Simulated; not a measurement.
# CsTa3O10Ca2, a composed functional: a self-consistent calculation at fixed positions

Program: an electronic-structure code (development build), plane waves with its own PAW datasets. The cell is a slab in vacuum. It was generated, and needn't be a real material.

## Input

Lengths are in Å, energies in eV and positions fractional. Keys for the starting density, mixing and convergence are left out.

```yaml
crystal:
  lattice:
    - [15.166301, 0.0, 0.0]
    - [-0.043903, -4.013183, 0.0]
    - [0.0, 0.0, 19.28808345]
  atoms:
    - { symbol: Cs, position: [0.49423, 0.525676, 0.44954066] }
    - { symbol: Ta, position: [0.988681, 0.988278, 0.5593134] }
    - { symbol: Ta, position: [0.271813, 0.970302, 0.55426141] }
    - { symbol: Ta, position: [0.719699, 0.020883, 0.55223387] }
    - { symbol: O, position: [0.256284, 0.51278, 0.54745525] }
    - { symbol: O, position: [0.259846, 0.013428, 0.44072325] }
    - { symbol: O, position: [0.751319, 0.479183, 0.55431143] }
    - { symbol: O, position: [0.744818, 0.004734, 0.45870589] }
    - { symbol: O, position: [0.128962, 0.03434, 0.55516584] }
    - { symbol: O, position: [0.871455, 0.006351, 0.55560322] }
    - { symbol: O, position: [0.391355, 0.050129, 0.55443416] }
    - { symbol: O, position: [0.599935, 0.974428, 0.55157082] }
    - { symbol: Ca, position: [0.139605, 0.471975, 0.44068661] }
    - { symbol: Ca, position: [0.850578, 0.503469, 0.45437395] }
    - { symbol: O, position: [0.001069, 0.512015, 0.54875984] }
    - { symbol: O, position: [0.005603, 0.985517, 0.45678304] }
kpoints:
  mp_grid: { grid: [2, 5, 1], shift: [0.0, 0.5, 0.0] }
magnetization:
  spin_polarized: false
scf:
  occupations: { method: fermi_dirac, width: 0.0374 }
  lower_state_search: "off"
hamiltonian:
  pseudopotentials: { kind: paw }
  xc: { exchange: rpbe, correlation: pbe }
efield:
  axis: 3
  dipole_correction: true
basis:
  ecutwfc: 420
```

## Result

- Free energy: -44860.7825 eV per cell, -2803.7989 eV per atom (its zero depends on the PAW datasets)
- Energy extrapolated to zero smearing: -44860.7824 eV per cell
- Valence electrons: 128
- k-points at the start of the run: 6
- Spin: not polarised

Electrons near each atom are the smooth valence density's integral over a sphere (radii in Å: Cs 1.40, Ta 1.40, O 0.95, Ca 1.40). The spheres may overlap, only waves up to 11 Å⁻¹ are summed, and the values aren't ionic charges.

| Atom | Electrons |
|---|---|
| Cs 1 | 6.68 |
| Ta 2 | 11.87 |
| Ta 3 | 11.65 |
| Ta 4 | 12.00 |
| O 5 | 5.76 |
| O 6 | 5.50 |
| O 7 | 5.75 |
| O 8 | 5.72 |
| O 9 | 5.63 |
| O 10 | 5.83 |
| O 11 | 5.66 |
| O 12 | 5.67 |
| Ca 13 | 8.23 |
| Ca 14 | 8.29 |
| O 15 | 5.74 |
| O 16 | 5.59 |

Long-wave Fourier components of the smooth valence density, as its integral over the cell times exp(-iG·r), in electrons:

| h k l | d, Å | Re | Im |
|---|---|---|---|
| 0 0 1 | 19.288 | -120 | 12.3 |
| 1 0 0 | 15.165 | 21.5 | 0.08 |
| 1 0 1 | 11.922 | -21.6 | 1.43 |
| 1 0 -1 | 11.922 | -18.6 | -2.39 |
| 0 0 2 | 9.644 | 95.9 | -22.4 |
| 1 0 2 | 8.138 | 18.7 | -1.59 |
| 1 0 -2 | 8.138 | 13.7 | 4.67 |
| 2 0 0 | 7.583 | -16.3 | 1.28 |
| 2 0 1 | 7.057 | 14.3 | -3.89 |
| 2 0 -1 | 7.057 | 16.3 | 1.26 |
| 0 0 3 | 6.429 | -62.6 | 28.6 |
| 2 0 2 | 5.961 | -10.9 | 6.08 |
| 2 0 -2 | 5.961 | -14.4 | -3.27 |
| 1 0 3 | 5.919 | -13.3 | 0.41 |

This state isn't known to be the ground state.
